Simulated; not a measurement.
# GaSe2Cu, PBE: a self-consistent calculation at fixed positions

Program: an electronic-structure code (development build), plane waves with its own PAW datasets. The cell is a known structure type with other elements put in, then strained and with its atoms displaced. It was generated, and needn't be a real material.

## Input

Lengths are in Å, energies in eV and positions fractional. Keys for the starting density, mixing and convergence are left out.

```yaml
crystal:
  lattice:
    - [1.122111, -1.668328, -3.162068]
    - [0.070308, 1.872693, -3.118997]
    - [6.510859, 1.528219, 2.915631]
  atoms:
    - { symbol: Ga, position: [0.525275, 0.545959, 0.500426] }
    - { symbol: Se, position: [0.136719, 0.072293, 0.314147] }
    - { symbol: Se, position: [0.882695, 0.87786, 0.663879] }
    - { symbol: Cu, position: [0.023308, 0.967107, 0.977124] }
kpoints:
  mp_grid: { grid: [6, 6, 3], shift: [0.5, 0.5, 0.5] }
magnetization:
  spin_polarized: false
scf:
  occupations: { method: fermi_dirac }
  lower_state_search: "off"
hamiltonian:
  pseudopotentials: { kind: paw }
  xc: pbe
basis:
  ecutwfc: 420
```

## Result

- Free energy: -21346.3240 eV per cell, -5336.5810 eV per atom (its zero depends on the PAW datasets)
- Energy extrapolated to zero smearing: -21346.3221 eV per cell
- Valence electrons: 64
- k-points at the start of the run: 54
- Spin: not polarised

Electrons near each atom are the smooth valence density's integral over a sphere (radii in Å: Ga 1.40, Se 1.40, Cu 1.40). The spheres may overlap, only waves up to 11 Å⁻¹ are summed, and the values aren't ionic charges.

| Atom | Electrons |
|---|---|
| Ga 1 | 12.45 |
| Se 2 | 15.25 |
| Se 3 | 15.36 |
| Cu 4 | 18.40 |

Long-wave Fourier components of the smooth valence density, as its integral over the cell times exp(-iG·r), in electrons:

| h k l | d, Å | Re | Im |
|---|---|---|---|
| 0 0 1 | 7.106 | -7.57 | 1.64 |
| 0 0 2 | 3.553 | 10.7 | 2.46 |
| 1 0 0 | 3.238 | 21.5 | -1.68 |
| 1 1 -1 | 3.120 | 24.4 | 3.21 |
| 1 1 0 | 3.117 | 26.7 | -2.70 |
| 0 1 0 | 3.111 | 23.7 | 8.51 |
| 0 1 -1 | 3.033 | 26.4 | -1.35 |
| 1 0 -1 | 3.021 | 29.9 | -6.50 |
| 1 0 1 | 2.878 | 2.69 | -1.60 |
| 0 1 1 | 2.697 | 3.69 | -1.71 |
| 1 1 -2 | 2.652 | 3.09 | -5.99 |
| 1 1 1 | 2.647 | -12.9 | 3.39 |
| 0 1 -2 | 2.550 | -12.9 | 0.87 |
| 1 0 -2 | 2.474 | -14.4 | -0.63 |

This state isn't known to be the ground state.
